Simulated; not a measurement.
# RbS, r2SCAN: a self-consistent calculation at fixed positions

Program: an electronic-structure code (development build), plane waves with its own PAW datasets. The cell is a known structure type with other elements put in, then strained and with its atoms displaced. It was generated, and needn't be a real material.

## Input

Lengths are in Å, energies in eV and positions fractional. Keys for the starting density, mixing and convergence are left out.

```yaml
crystal:
  lattice:
    - [-0.001715, 3.227342, 3.312233]
    - [3.257315, -0.032177, 3.342696]
    - [3.247788, 3.248277, -0.02265]
  atoms:
    - { symbol: Rb, position: [0.99917, 0.964056, 0.056648] }
    - { symbol: S, position: [0.502705, 0.474302, 0.499863] }
kpoints:
  mp_grid: { grid: [5, 5, 5], shift: [0.5, 0.5, 0.0] }
magnetization:
  spin_polarized: false
scf:
  occupations: { method: fermi_dirac, width: 0.0399 }
  lower_state_search: "off"
hamiltonian:
  pseudopotentials: { kind: paw }
  xc: r2scan
basis:
  ecutwfc: 500
```

## Result

- Free energy: -4184.4901 eV per cell, -2092.2451 eV per atom (its zero depends on the PAW datasets)
- Energy extrapolated to zero smearing: -4184.4685 eV per cell
- Valence electrons: 15
- k-points at the start of the run: 63
- Spin: not polarised

Electrons near each atom are the smooth valence density's integral over a sphere (radii in Å: Rb 1.40, S 1.32). The spheres may overlap, only waves up to 11 Å⁻¹ are summed, and the values aren't ionic charges.

| Atom | Electrons |
|---|---|
| Rb 1 | 7.49 |
| S 2 | 5.05 |

Long-wave Fourier components of the smooth valence density, as the integral over the cell of the density times exp(-iG·r), in electrons:

| h k l | d, Å | Re | Im |
|---|---|---|---|
| 0 1 0 | 3.816 | 1.63 | 0.62 |
| 0 0 1 | 3.802 | 1.38 | -1.87 |
| 1 0 0 | 3.770 | 1.71 | 0.09 |
| 1 1 1 | 3.767 | 1.71 | -1.18 |
| 1 1 0 | 3.338 | 7.67 | 1.53 |
| 1 0 1 | 3.254 | 7.32 | -1.62 |
| 0 1 1 | 3.253 | 7.52 | -0.10 |
| 0 1 -1 | 2.349 | 3.72 | 1.75 |
| 1 2 1 | 2.333 | 4.05 | 0.70 |
| 1 0 -1 | 2.327 | 3.93 | 0.93 |
| 2 1 1 | 2.312 | 4.01 | -0.14 |
| 1 -1 0 | 2.304 | 3.93 | -0.82 |
| 1 1 2 | 2.297 | 3.67 | -1.02 |
| 1 2 0 | 2.014 | 0.98 | 0.61 |

This state isn't known to be the ground state.
